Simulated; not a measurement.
# Cu2S2, PBE: a self-consistent calculation at fixed positions

Program: an electronic-structure code (development build), plane waves with its own PAW datasets. The cell is a known structure type with other elements put in, at an estimated volume. It was generated, and needn't be a real material.

## Input

Lengths are in Å, energies in eV and positions fractional. Keys for the starting density, mixing and convergence are left out.

```yaml
crystal:
  lattice:
    - [3.73349404, 0.0, 0.0]
    - [0.0, 3.73349404, 0.0]
    - [0.0, 0.0, 5.10355002]
  atoms:
    - { symbol: Cu, position: [0.75, 0.25, 0.0], spin: 1, spin_axis: [0.86585, -0.50004, -0.01593] }
    - { symbol: Cu, position: [0.25, 0.75, 0.0], spin: 1, spin_axis: [-0.91261, -0.25503, 0.31952] }
    - { symbol: S, position: [0.25, 0.25, 0.2523] }
    - { symbol: S, position: [0.75, 0.75, 0.7477] }
kpoints:
  mp_grid: { grid: [5, 5, 4], shift: [0.0, 0.0, 0.5] }
magnetization:
  noncollinear: true
  spin_orbit: false
scf:
  occupations: { method: fermi_dirac }
hamiltonian:
  pseudopotentials: { kind: paw }
  xc: pbe
basis:
  ecutwfc: 420
```

## Result

- Free energy: -15054.6993 eV per cell, -3763.6748 eV per atom (its zero depends on the PAW datasets)
- Energy extrapolated to zero smearing: -15054.6423 eV per cell
- Valence electrons: 50
- k-points at the start of the run: 12
- Spin: spinor wavefunctions, with every site's spin moment under 0.01 μB

Electrons near each atom are the smooth valence density's integral over a sphere (radii in Å: Cu 1.40, S 1.32). The spheres may overlap, only waves up to 11 Å⁻¹ are summed, and the values aren't ionic charges.

| Atom | Electrons |
|---|---|
| Cu 1 | 19.06 |
| Cu 2 | 19.06 |
| S 3 | 5.39 |
| S 4 | 5.39 |

Long-wave Fourier components of the smooth valence density, as the integral over the cell of the density times exp(-iG·r), in electrons:

| h k l | d, Å | Re | Im |
|---|---|---|---|
| 0 0 1 | 5.104 | 34.0 | 0.00 |
| 0 1 1 | 3.013 | -5.20 | 0.00 |
| 0 1 -1 | 3.013 | 5.20 | 0.00 |
| 1 0 1 | 3.013 | -5.20 | 0.00 |
| 1 0 -1 | 3.013 | 5.20 | 0.00 |
| 1 1 0 | 2.640 | 23.2 | 0.00 |
| 1 -1 0 | 2.640 | -23.2 | 0.00 |
| 0 0 2 | 2.552 | 23.1 | 0.00 |
| 1 1 1 | 2.345 | 25.4 | 0.00 |
| 1 1 -1 | 2.345 | 25.4 | 0.00 |
| 1 -1 1 | 2.345 | -25.4 | 0.00 |
| 1 -1 -1 | 2.345 | -25.4 | 0.00 |
| 0 1 2 | 2.107 | -0.06 | 0.00 |
| 0 1 -2 | 2.107 | 0.06 | 0.00 |

This state isn't known to be the ground state.
